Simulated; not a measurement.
# Ho3Sn3Au3, PBEsol: a self-consistent calculation at fixed positions

Program: an electronic-structure code (development build), plane waves with its own PAW datasets. The cell is a known structure type with other elements put in, at an estimated volume. It was generated, and needn't be a real material.

## Input

Lengths are in Å, energies in eV and positions fractional. Keys for the starting density, mixing and convergence are left out.

```yaml
crystal:
  lattice:
    - [3.832809, 6.638617, 0.0]
    - [-3.832809, 6.638617, 0.0]
    - [0.0, 0.0, 3.868229]
  atoms:
    - { symbol: Ho, position: [0.585, 0.415, 0.5] }
    - { symbol: Ho, position: [0.415, 0.0, 0.5] }
    - { symbol: Ho, position: [0.0, 0.585, 0.5] }
    - { symbol: Sn, position: [0.245, 0.755, 0.0] }
    - { symbol: Sn, position: [0.755, 0.0, 0.0] }
    - { symbol: Sn, position: [0.0, 0.245, 0.0] }
    - { symbol: Au, position: [0.3333, 0.3334, 0.0] }
    - { symbol: Au, position: [0.6667, 0.6666, 0.0] }
    - { symbol: Au, position: [0.0, 0.0, 0.5] }
kpoints:
  mp_grid: { grid: [3, 3, 5], shift: [0.0, 0.0, 0.5] }
magnetization:
  spin_polarized: false
scf:
  occupations: { method: fermi_dirac }
  lower_state_search: "off"
hamiltonian:
  pseudopotentials: { kind: paw }
  xc: pbesol
basis:
  ecutwfc: 420
```

## Result

- Free energy: -90494.9648 eV per cell, -10054.9961 eV per atom (its zero depends on the PAW datasets)
- Energy extrapolated to zero smearing: -90493.9119 eV per cell
- Valence electrons: 162
- k-points at the start of the run: 12
- Spin: not polarised

Electrons near each atom are the smooth valence density's integral over a sphere (radii in Å: Ho 1.40, Sn 1.40, Au 1.40). The spheres may overlap, only waves up to 11 Å⁻¹ are summed, and the values aren't ionic charges.

| Atom | Electrons |
|---|---|
| Ho 1 | 18.99 |
| Ho 2 | 18.99 |
| Ho 3 | 18.99 |
| Sn 4 | 12.41 |
| Sn 5 | 12.41 |
| Sn 6 | 12.41 |
| Au 7 | 17.96 |
| Au 8 | 17.96 |
| Au 9 | 18.19 |

Long-wave Fourier components of the smooth valence density, as the integral over the cell of the density times exp(-iG·r), in electrons:

| h k l | d, Å | Re | Im |
|---|---|---|---|
| 0 1 0 | 6.639 | -0.57 | 0.00 |
| 1 0 0 | 6.639 | -0.56 | 0.00 |
| 1 1 0 | 6.639 | -0.56 | 0.00 |
| 0 0 1 | 3.868 | -3.64 | 0.00 |
| 1 -1 0 | 3.833 | 13.4 | -10.7 |
| 1 2 0 | 3.833 | 13.4 | -10.7 |
| 2 1 0 | 3.833 | 13.4 | 10.7 |
| 0 1 1 | 3.342 | -5.61 | 0.00 |
| 0 1 -1 | 3.342 | -5.61 | 0.00 |
| 1 0 1 | 3.342 | -5.59 | 0.00 |
| 1 0 -1 | 3.342 | -5.59 | 0.00 |
| 1 1 1 | 3.342 | -5.59 | 0.00 |
| 1 1 -1 | 3.342 | -5.59 | 0.00 |
| 0 2 0 | 3.319 | 19.5 | 0.00 |

This state isn't known to be the ground state. Spin polarisation was switched off, and a magnetic state may lie much lower.
